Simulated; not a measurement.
# O3TiLa, r2SCAN: a self-consistent calculation at fixed positions

Program: an electronic-structure code (development build), plane waves with its own PAW datasets. The cell is a known structure type with other elements put in, at an estimated volume. It was generated, and needn't be a real material.

## Input

Lengths are in Å, energies in eV and positions fractional. Keys for the starting density, mixing and convergence are left out.

```yaml
crystal:
  lattice:
    - [3.927092, 0.0, 0.0]
    - [0.0, 3.927092, 0.0]
    - [0.0, 0.0, 3.927092]
  atoms:
    - { symbol: O, position: [0.5, 0.5, 0.0] }
    - { symbol: O, position: [0.0, 0.5, 0.5] }
    - { symbol: O, position: [0.5, 0.0, 0.5] }
    - { symbol: Ti, position: [0.5, 0.5, 0.5] }
    - { symbol: La, position: [0.0, 0.0, 0.0] }
kpoints:
  mp_grid: { grid: [5, 5, 5], shift: [0.0, 0.0, 0.0] }
magnetization:
  spin_polarized: false
scf:
  occupations: { method: fermi_dirac }
  lower_state_search: "off"
hamiltonian:
  pseudopotentials: { kind: paw }
  xc: r2scan
basis:
  ecutwfc: 500
```

## Result

- Free energy: -10484.4004 eV per cell, -2096.8801 eV per atom (its zero depends on the PAW datasets)
- Energy extrapolated to zero smearing: -10484.3507 eV per cell
- Valence electrons: 41
- k-points at the start of the run: 10
- Spin: not polarised

Electrons near each atom are the smooth valence density's integral over a sphere (radii in Å: O 0.95, Ti 1.40, La 1.40). The spheres may overlap, only waves up to 11 Å⁻¹ are summed, and the values aren't ionic charges.

| Atom | Electrons |
|---|---|
| O 1 | 5.78 |
| O 2 | 5.78 |
| O 3 | 5.78 |
| Ti 4 | 12.13 |
| La 5 | 8.11 |

Long-wave Fourier components of the smooth valence density, as its integral over the cell times exp(-iG·r), in electrons:

| h k l | d, Å | Re | Im |
|---|---|---|---|
| 0 0 1 | 3.927 | -8.04 | 0.00 |
| 0 1 0 | 3.927 | -8.04 | 0.00 |
| 1 0 0 | 3.927 | -8.04 | 0.00 |
| 0 1 1 | 2.777 | 5.98 | 0.00 |
| 0 1 -1 | 2.777 | 5.98 | 0.00 |
| 1 0 1 | 2.777 | 5.98 | 0.00 |
| 1 0 -1 | 2.777 | 5.98 | 0.00 |
| 1 1 0 | 2.777 | 5.98 | 0.00 |
| 1 -1 0 | 2.777 | 5.98 | 0.00 |
| 1 1 1 | 2.267 | 7.34 | 0.00 |
| 1 1 -1 | 2.267 | 7.34 | 0.00 |
| 1 -1 1 | 2.267 | 7.34 | 0.00 |
| 1 -1 -1 | 2.267 | 7.34 | 0.00 |
| 0 0 2 | 1.964 | 14.9 | 0.00 |

This state isn't known to be the ground state.
